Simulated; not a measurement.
# Cr2Fe2O6, PBE +U: a self-consistent calculation at fixed positions

Program: an electronic-structure code (development build), plane waves with its own PAW datasets. The cell matches entry 2107479 of the Crystallography Open Database, at 1.002 times its volume per atom.

## Input

Lengths are in Å, energies in eV and positions fractional. Keys for the starting density, mixing and convergence are left out.

```yaml
crystal:
  lattice:
    - [2.54009415, 1.46652038, 4.65695267]
    - [-2.54009415, 1.46652038, 4.65695267]
    - [0.0, -2.93305076, 4.65695267]
  atoms:
    - { symbol: Cr, position: [0.35412, 0.35412, 0.35412], spin: 3.0 }
    - { symbol: Cr, position: [0.64588, 0.64588, 0.64588], spin: -3.0 }
    - { symbol: Fe, position: [0.14523, 0.14523, 0.14523], spin: 4.0 }
    - { symbol: Fe, position: [0.85477, 0.85477, 0.85477], spin: -4.0 }
    - { symbol: O, position: [0.55162, 0.93892, 0.26852] }
    - { symbol: O, position: [0.26852, 0.55162, 0.93892] }
    - { symbol: O, position: [0.93892, 0.26852, 0.55162] }
    - { symbol: O, position: [0.44838, 0.06108, 0.73148] }
    - { symbol: O, position: [0.73148, 0.44838, 0.06108] }
    - { symbol: O, position: [0.06108, 0.73148, 0.44838] }
kpoints:
  mp_grid: { grid: [4, 4, 4], shift: [0.5, 0.5, 0.5] }
magnetization:
  spin_polarized: true
scf:
  occupations: { method: fermi_dirac }
hamiltonian:
  pseudopotentials: { kind: paw }
  xc: pbe
  hubbard:
    projectors: all-electron-ortho-atomic
    sites:
      - { species: Cr, l: d, u_eff: 1.98 }
      - { species: Fe, l: d, u_eff: 4.41 }
basis:
  ecutwfc: 420
```

## Result

- Free energy: -19115.9969 eV per cell, -1911.5997 eV per atom (its zero depends on the PAW datasets)
- Energy extrapolated to zero smearing: -19115.9961 eV per cell
- Valence electrons: 96
- k-points at the start of the run: 12
- Spin: collinear
- Total spin moment of the cell: about 4.0 μB

Electrons near each atom are the smooth valence density's integral over a sphere (radii in Å: Cr 1.40, Fe 1.40, O 0.95). The spheres may overlap, only waves up to 11 Å⁻¹ are summed, and the values aren't ionic charges. The spin moments are the program's own, from other spheres that don't overlap.

| Atom | Electrons | Spin moment, μB |
|---|---|---|
| Cr 1 | 14.11 | -2.22 |
| Cr 2 | 14.11 | -2.22 |
| Fe 3 | 15.40 | 3.85 |
| Fe 4 | 15.40 | 3.85 |
| O 5 | 5.73 | 0.18 |
| O 6 | 5.73 | 0.18 |
| O 7 | 5.73 | 0.18 |
| O 8 | 5.73 | 0.18 |
| O 9 | 5.73 | 0.18 |
| O 10 | 5.73 | 0.18 |

Long-wave Fourier components of the smooth valence density, as the integral over the cell of the density times exp(-iG·r), in electrons:

| h k l | d, Å | Re | Im |
|---|---|---|---|
| 1 1 1 | 4.657 | -1.63 | 0.00 |
| 0 1 0 | 4.196 | 0.99 | 0.00 |
| 0 0 1 | 4.196 | 0.99 | 0.00 |
| 1 0 0 | 4.196 | 0.99 | 0.00 |
| 1 1 0 | 3.723 | -14.7 | 0.00 |
| 0 1 1 | 3.723 | -14.7 | 0.00 |
| 1 0 1 | 3.723 | -14.7 | 0.00 |
| 1 2 1 | 2.736 | -31.0 | 0.00 |
| 1 1 2 | 2.736 | -31.0 | 0.00 |
| 2 1 1 | 2.736 | -31.0 | 0.00 |
| 0 1 -1 | 2.540 | 25.2 | 0.00 |
| 1 0 -1 | 2.540 | 25.2 | 0.00 |
| 1 -1 0 | 2.540 | 25.2 | 0.00 |
| 2 2 1 | 2.359 | -0.09 | 0.00 |

This state isn't known to be the ground state.
